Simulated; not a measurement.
# TiNaF2, PBE +U: a self-consistent calculation at fixed positions

Program: an electronic-structure code (development build), plane waves with its own PAW datasets. The cell is a known structure type with other elements put in, then strained and with its atoms displaced. It was generated, and needn't be a real material.

## Input

Lengths are in Å, energies in eV and positions fractional. Keys for the starting density, mixing and convergence are left out.

```yaml
crystal:
  lattice:
    - [1.552988, 2.637066, -0.001069]
    - [-1.558423, 2.640204, 0.006946]
    - [-1.572461, 0.887821, 6.19572]
  atoms:
    - { symbol: Ti, position: [0.001799, 0.997599, 0.003032] }
    - { symbol: Na, position: [0.478279, 0.987283, 0.516472] }
    - { symbol: F, position: [0.23116, 0.457423, 0.812152] }
    - { symbol: F, position: [0.729578, 0.572444, 0.183785] }
kpoints:
  mp_grid: { grid: [7, 7, 3], shift: [0.0, 0.0, 0.0] }
magnetization:
  spin_polarized: true
scf:
  occupations: { method: fermi_dirac }
hamiltonian:
  pseudopotentials: { kind: paw }
  xc: pbe
  hubbard:
    projectors: all-electron-ortho-atomic
    sites: [{ species: Ti, l: d, u_eff: 6.59 }]
basis:
  ecutwfc: 420
```

## Result

- Free energy: -5601.5166 eV per cell, -1400.3792 eV per atom (its zero depends on the PAW datasets)
- Energy extrapolated to zero smearing: -5601.5034 eV per cell
- Valence electrons: 35
- k-points at the start of the run: 74
- Spin: collinear
- Total spin moment of the cell: about 2.1 μB

Electrons near each atom are the smooth valence density's integral over a sphere (radii in Å: Ti 1.40, Na 1.40, F 0.96). The spheres may overlap, only waves up to 11 Å⁻¹ are summed, and the values aren't ionic charges. The spin moments are the program's own, from other spheres that don't overlap.

| Atom | Electrons | Spin moment, μB |
|---|---|---|
| Ti 1 | 11.20 | 1.34 |
| Na 2 | 8.41 | 0.01 |
| F 3 | 6.79 | 0.03 |
| F 4 | 6.79 | 0.03 |

Eigenvalues of the Hubbard occupation matrices (spin up; spin down):

- Ti 1 3d: 0.05 0.09 0.12 0.99 0.99; 0.03 0.03 0.04 0.08 0.10

Long-wave Fourier components of the smooth valence density, as its integral over the cell times exp(-iG·r), in electrons:

| h k l | d, Å | Re | Im |
|---|---|---|---|
| 0 0 1 | 6.191 | 7.35 | 0.70 |
| 0 0 2 | 3.095 | 6.56 | -1.87 |
| 0 1 1 | 2.657 | -0.12 | 0.17 |
| 1 0 0 | 2.649 | 0.30 | -0.93 |
| 1 1 0 | 2.612 | -3.08 | -1.42 |
| 1 0 -1 | 2.575 | 3.31 | 0.50 |
| 0 1 0 | 2.573 | 3.32 | 1.47 |
| 1 1 1 | 2.540 | 2.64 | 0.17 |
| 0 1 2 | 2.328 | 20.0 | -1.44 |
| 1 0 1 | 2.316 | 20.0 | 1.17 |
| 1 1 -1 | 2.292 | 17.9 | 2.07 |
| 1 0 -2 | 2.176 | -6.01 | -2.37 |
| 0 1 -1 | 2.169 | -6.00 | -0.19 |
| 1 1 2 | 2.153 | -3.83 | -0.45 |

This state isn't known to be the ground state.
